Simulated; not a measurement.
# Cl2N2Zr2, r2SCAN0: a self-consistent calculation at fixed positions

Program: an electronic-structure code (development build), plane waves with its own PAW datasets. The cell is strained, with displaced atoms. It was generated, and needn't be a real material.

## Input

Lengths are in Å, energies in eV and positions fractional. Keys for the starting density, mixing and convergence are left out.

```yaml
crystal:
  lattice:
    - [1.883579, 3.159438, 0.006911]
    - [-1.813128, 3.118763, 0.009939]
    - [-0.031233, -2.067835, 9.282958]
  atoms:
    - { symbol: Cl, position: [0.424672, 0.357759, 0.159447] }
    - { symbol: Cl, position: [0.596785, 0.676555, 0.862306] }
    - { symbol: "N", position: [0.179342, 0.241641, 0.612273] }
    - { symbol: "N", position: [0.788511, 0.820724, 0.389409] }
    - { symbol: Zr, position: [0.044349, 0.225503, 0.36651] }
    - { symbol: Zr, position: [0.849895, 0.864442, 0.651968] }
kpoints:
  mp_grid: { grid: [4, 4, 1], shift: [0, 0, 0] }
magnetization:
  spin_polarized: false
scf:
  occupations: { method: fermi_dirac }
hamiltonian:
  pseudopotentials: { kind: paw }
  xc: r2scan0
basis:
  ecutwfc: 500
```

## Result

The hybrid ran on the mesh above. Its free energy and density were then corrected to a 6×6×2 mesh, by adding the change that an r2SCAN run showed between the two meshes.

- Free energy: -11335.7837 eV per cell, -1889.2973 eV per atom (its zero depends on the PAW datasets)
- Valence electrons: 48
- k-points at the start of the run: 10
- Spin: not polarised

Electrons near each atom are the smooth valence density's integral over a sphere (radii in Å: Cl 1.28, N 1.02, Zr 1.40). The spheres may overlap, only waves up to 11 Å⁻¹ are summed, and the values aren't ionic charges.

| Atom | Electrons |
|---|---|
| Cl 1 | 6.25 |
| Cl 2 | 6.22 |
| N 3 | 5.09 |
| N 4 | 5.13 |
| Zr 5 | 10.34 |
| Zr 6 | 10.08 |

Long-wave Fourier components of the smooth valence density, as the integral over the cell of the density times exp(-iG·r), in electrons:

| h k l | d, Å | Re | Im |
|---|---|---|---|
| 0 0 1 | 9.289 | -13.1 | 0.24 |
| 0 0 2 | 4.644 | -5.20 | 0.85 |
| 1 0 0 | 3.196 | 5.65 | 4.00 |
| 0 1 0 | 3.136 | 2.66 | -1.36 |
| 1 0 -1 | 3.133 | -7.90 | -0.96 |
| 1 1 -1 | 3.117 | 6.84 | 1.63 |
| 0 0 3 | 3.096 | 7.49 | -0.57 |
| 0 1 -1 | 3.074 | 1.93 | -0.16 |
| 1 1 0 | 3.065 | -7.97 | 0.43 |
| 1 0 1 | 2.921 | -14.2 | -1.88 |
| 0 1 1 | 2.878 | -13.6 | 4.13 |
| 1 1 -2 | 2.856 | -13.6 | -1.64 |
| 1 0 -2 | 2.784 | 4.28 | -2.43 |
| 1 1 1 | 2.741 | 4.61 | -1.87 |

This state isn't known to be the ground state.
